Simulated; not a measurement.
# CaAu2Ge2, a composed functional: a self-consistent calculation at fixed positions

Program: an electronic-structure code (development build), plane waves with its own PAW datasets. The cell is strained, with displaced atoms. It was generated, and needn't be a real material.

## Input

Lengths are in Å, energies in eV and positions fractional. Keys for the starting density, mixing and convergence are left out.

```yaml
crystal:
  lattice:
    - [-0.007932, 4.543672, 0.029061]
    - [4.460598, -0.007932, -0.024371]
    - [2.254473, 2.234315, -5.12966]
  atoms:
    - { symbol: Ca, position: [0.973236, 0.01986, 0.973858] }
    - { symbol: Au, position: [0.804382, 0.273242, 0.473815] }
    - { symbol: Au, position: [0.212342, 0.662572, 0.486626] }
    - { symbol: Ge, position: [0.398763, 0.409238, 0.188794] }
    - { symbol: Ge, position: [0.656692, 0.659141, 0.774644] }
kpoints:
  mp_grid: { grid: [3, 3, 2], shift: [0, 0, 0] }
magnetization:
  spin_polarized: false
scf:
  occupations: { method: methfessel_paxton, width: 0.0122 }
hamiltonian:
  pseudopotentials: { kind: paw }
  xc: { exchange: pbesol, correlation: pbesol, exx: { coeff: 0.267 } }
basis:
  ecutwfc: 420
```

## Result

The hybrid ran on the mesh above. Its free energy and density were then corrected to a 4×5×4 mesh, by adding the change that a PBEsol run showed between the two meshes.

- Free energy: -36435.6226 eV per cell, -7287.1245 eV per atom (its zero depends on the PAW datasets)
- Valence electrons: 76
- k-points at the start of the run: 10
- Spin: not polarised

Electrons near each atom are the smooth valence density's integral over a sphere (radii in Å: Ca 1.40, Au 1.40, Ge 1.40). The spheres may overlap, only waves up to 11 Å⁻¹ are summed, and the values aren't ionic charges.

| Atom | Electrons |
|---|---|
| Ca 1 | 8.35 |
| Au 2 | 18.00 |
| Au 3 | 18.05 |
| Ge 4 | 13.35 |
| Ge 5 | 13.28 |

Long-wave Fourier components of the smooth valence density, as its integral over the cell times exp(-iG·r), in electrons:

| h k l | d, Å | Re | Im |
|---|---|---|---|
| 0 0 1 | 5.131 | -17.6 | -1.93 |
| 1 0 0 | 4.175 | -0.15 | 3.47 |
| 1 0 1 | 4.135 | -20.4 | 2.96 |
| 0 1 1 | 4.107 | -4.22 | 5.04 |
| 0 1 0 | 4.074 | -18.3 | 0.52 |
| 1 -1 0 | 3.188 | 1.65 | 8.75 |
| 1 1 1 | 3.178 | 4.45 | -9.50 |
| 1 0 -1 | 2.750 | 7.22 | -1.42 |
| 0 1 2 | 2.729 | 4.27 | -1.36 |
| 1 -1 -1 | 2.729 | 29.4 | -7.59 |
| 1 0 2 | 2.716 | 12.7 | 3.50 |
| 1 1 0 | 2.703 | 21.5 | 2.92 |
| 0 1 -1 | 2.700 | 21.2 | -3.66 |
| 1 1 2 | 2.700 | 30.8 | 7.26 |

This state isn't known to be the ground state.
